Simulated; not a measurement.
# Ag2Gd2, PBE: a self-consistent calculation at fixed positions

Program: an electronic-structure code (development build), plane waves with its own PAW datasets. The cell is strained, with displaced atoms. It was generated, and needn't be a real material.

## Input

Lengths are in Å, energies in eV and positions fractional. Keys for the starting density, mixing and convergence are left out.

```yaml
crystal:
  lattice:
    - [3.65202, -0.013031, -3.630167]
    - [-0.002829, 3.661949, 0.010203]
    - [3.699143, 0.007374, 3.67729]
  atoms:
    - { symbol: Ag, position: [0.047961, 0.016538, 0.022096] }
    - { symbol: Ag, position: [0.502743, 0.116943, 0.558961] }
    - { symbol: Gd, position: [0.017165, 0.577391, 0.449162] }
    - { symbol: Gd, position: [0.51903, 0.539293, 0.003011] }
kpoints:
  mp_grid: { grid: [4, 5, 4], shift: [0.5, 0.0, 0.0] }
magnetization:
  spin_polarized: false
scf:
  occupations: { method: fermi_dirac }
  lower_state_search: "off"
hamiltonian:
  pseudopotentials: { kind: paw }
  xc: pbe
basis:
  ecutwfc: 420
```

## Result

- Free energy: -33832.3764 eV per cell, -8458.0941 eV per atom (its zero depends on the PAW datasets)
- Energy extrapolated to zero smearing: -33831.5148 eV per cell
- Valence electrons: 74
- k-points at the start of the run: 40
- Spin: not polarised

Electrons near each atom are the smooth valence density's integral over a sphere (radii in Å: Ag 1.40, Gd 1.40). The spheres may overlap, only waves up to 11 Å⁻¹ are summed, and the values aren't ionic charges.

| Atom | Electrons |
|---|---|
| Ag 1 | 18.16 |
| Ag 2 | 18.12 |
| Gd 3 | 15.88 |
| Gd 4 | 15.88 |

Long-wave Fourier components of the smooth valence density, as its integral over the cell times exp(-iG·r), in electrons:

| h k l | d, Å | Re | Im |
|---|---|---|---|
| 0 0 1 | 5.216 | 1.70 | -1.20 |
| 1 0 0 | 5.149 | -0.72 | -4.43 |
| 1 0 1 | 3.675 | 2.21 | -12.5 |
| 0 1 0 | 3.662 | 2.26 | -2.41 |
| 1 0 -1 | 3.654 | 4.36 | 8.94 |
| 0 1 1 | 3.001 | 6.82 | 9.24 |
| 0 1 -1 | 2.993 | -2.15 | -0.24 |
| 1 -1 0 | 2.991 | 3.51 | -13.3 |
| 1 1 0 | 2.977 | 3.48 | 5.77 |
| 0 0 2 | 2.608 | 35.7 | -5.50 |
| 1 -1 1 | 2.596 | 37.3 | 7.02 |
| 1 -1 -1 | 2.594 | 34.6 | 11.1 |
| 1 1 1 | 2.592 | 31.7 | -21.8 |
| 1 1 -1 | 2.579 | 35.2 | -17.4 |

This state isn't known to be the ground state.
